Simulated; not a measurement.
# IrAg2Si2, PBE +U: a self-consistent calculation at fixed positions

Program: an electronic-structure code (development build), plane waves with its own PAW datasets. The cell is a known structure type with other elements put in, then strained and with its atoms displaced. It was generated, and needn't be a real material.

## Input

Lengths are in Å, energies in eV and positions fractional. Keys for the starting density, mixing and convergence are left out.

```yaml
crystal:
  lattice:
    - [-0.004347, 3.947269, 0.044559]
    - [4.04385, -0.004347, -0.036302]
    - [2.067497, 1.912856, -5.28779]
  atoms:
    - { symbol: Ir, position: [0.997615, 0.997296, 0.988393] }
    - { symbol: Ag, position: [0.766531, 0.249534, 0.485408] }
    - { symbol: Ag, position: [0.236111, 0.743034, 0.505458] }
    - { symbol: Si, position: [0.351123, 0.3819, 0.249704] }
    - { symbol: Si, position: [0.647402, 0.65109, 0.730693] }
kpoints:
  mp_grid: { grid: [5, 5, 4], shift: [0.0, 0.5, 0.0] }
magnetization:
  spin_polarized: true
  magnetic_field: -53.37
scf:
  occupations: { method: fermi_dirac }
hamiltonian:
  pseudopotentials: { kind: paw }
  xc: pbe
  hubbard: { projectors: atomic, sites: [{ species: Ir, l: d, u_eff: 3.52 }] }
basis:
  ecutwfc: 420
```

## Result

- Free energy: -28380.7137 eV per cell, -5676.1427 eV per atom (its zero depends on the PAW datasets)
- Energy extrapolated to zero smearing: -28380.6656 eV per cell
- Valence electrons: 63
- k-points at the start of the run: 51
- Spin: collinear
- Total spin moment of the cell: about -0.3 μB

Electrons near each atom are the smooth valence density's integral over a sphere (radii in Å: Ir 1.40, Ag 1.40, Si 1.40). The spheres may overlap, only waves up to 11 Å⁻¹ are summed, and the values aren't ionic charges. The spin moments are the program's own, from other spheres that don't overlap.

| Atom | Electrons | Spin moment, μB |
|---|---|---|
| Ir 1 | 15.61 | -0.26 |
| Ag 2 | 18.57 | -0.01 |
| Ag 3 | 18.56 | -0.01 |
| Si 4 | 3.56 | -0.01 |
| Si 5 | 3.66 | -0.01 |

Eigenvalues of the Hubbard occupation matrices (spin up; spin down):

- Ir 1 5d: 0.72 0.82 0.84 0.94 0.96; 0.84 0.87 0.88 0.94 0.96

Long-wave Fourier components of the smooth valence density, as its integral over the cell times exp(-iG·r), in electrons:

| h k l | d, Å | Re | Im |
|---|---|---|---|
| 0 0 1 | 5.290 | -18.8 | 0.08 |
| 0 1 1 | 3.800 | 8.37 | 1.14 |
| 0 1 0 | 3.755 | 9.21 | 0.44 |
| 1 0 0 | 3.725 | 12.7 | 0.15 |
| 1 0 1 | 3.671 | 8.38 | 0.86 |
| 1 -1 0 | 2.827 | -12.9 | 0.93 |
| 1 1 1 | 2.822 | -12.9 | -0.12 |
| 0 1 2 | 2.682 | 12.3 | 1.66 |
| 1 0 -1 | 2.659 | 6.26 | -0.44 |
| 0 0 2 | 2.645 | 29.9 | 2.40 |
| 0 1 -1 | 2.635 | 11.6 | -0.67 |
| 1 0 2 | 2.601 | 8.63 | 1.45 |
| 1 -1 -1 | 2.523 | 29.4 | -1.96 |
| 1 1 0 | 2.493 | 29.1 | 0.63 |

This state isn't known to be the ground state.
